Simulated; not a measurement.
# NaCsS2, PBE: a self-consistent calculation at fixed positions

Program: an electronic-structure code (development build), plane waves with its own PAW datasets. The cell is a known structure type with other elements put in, at an estimated volume. It was generated, and needn't be a real material.

## Input

Lengths are in Å, energies in eV and positions fractional. Keys for the starting density, mixing and convergence are left out.

```yaml
crystal:
  lattice:
    - [4.065791, 0.0, 0.0]
    - [-2.032895, 3.521086, 0.0]
    - [-2.032895, 1.173695, 7.380186]
  atoms:
    - { symbol: Na, position: [0.5, 0.5, 0.5] }
    - { symbol: Cs, position: [0.0, 0.0, 0.0] }
    - { symbol: S, position: [0.2667, 0.7333, 0.8001] }
    - { symbol: S, position: [0.7333, 0.2667, 0.1999] }
kpoints:
  mp_grid: { grid: [5, 5, 3], shift: [0.5, 0.5, 0.5] }
magnetization:
  spin_polarized: false
scf:
  occupations: { method: fermi_dirac }
  lower_state_search: "off"
hamiltonian:
  pseudopotentials: { kind: paw }
  xc: pbe
basis:
  ecutwfc: 420
```

## Result

- Free energy: -8959.8922 eV per cell, -2239.9730 eV per atom (its zero depends on the PAW datasets)
- Energy extrapolated to zero smearing: -8959.7905 eV per cell
- Valence electrons: 30
- k-points at the start of the run: 24
- Spin: not polarised

Electrons near each atom are the smooth valence density's integral over a sphere (radii in Å: Na 1.40, Cs 1.40, S 1.32). The spheres may overlap, only waves up to 11 Å⁻¹ are summed, and the values aren't ionic charges.

| Atom | Electrons |
|---|---|
| Na 1 | 8.14 |
| Cs 2 | 6.85 |
| S 3 | 5.23 |
| S 4 | 5.23 |

Long-wave Fourier components of the smooth valence density, as its integral over the cell times exp(-iG·r), in electrons:

| h k l | d, Å | Re | Im |
|---|---|---|---|
| 0 0 1 | 7.380 | 2.33 | 0.00 |
| 0 0 2 | 3.690 | 5.54 | 0.00 |
| 1 -1 -1 | 3.477 | -3.86 | 0.00 |
| 0 1 0 | 3.477 | -3.86 | 0.00 |
| 1 0 0 | 3.477 | -3.86 | 0.00 |
| 0 1 1 | 3.355 | 4.41 | 0.00 |
| 1 -1 0 | 3.355 | 4.40 | 0.00 |
| 1 0 -1 | 3.355 | 4.41 | 0.00 |
| 0 1 -1 | 2.971 | 14.3 | 0.00 |
| 1 0 1 | 2.971 | 14.3 | 0.00 |
| 1 -1 -2 | 2.971 | 14.3 | 0.00 |
| 1 0 -2 | 2.756 | -6.21 | 0.00 |
| 0 1 2 | 2.756 | -6.21 | 0.00 |
| 1 -1 1 | 2.756 | -6.22 | 0.00 |

This state isn't known to be the ground state.
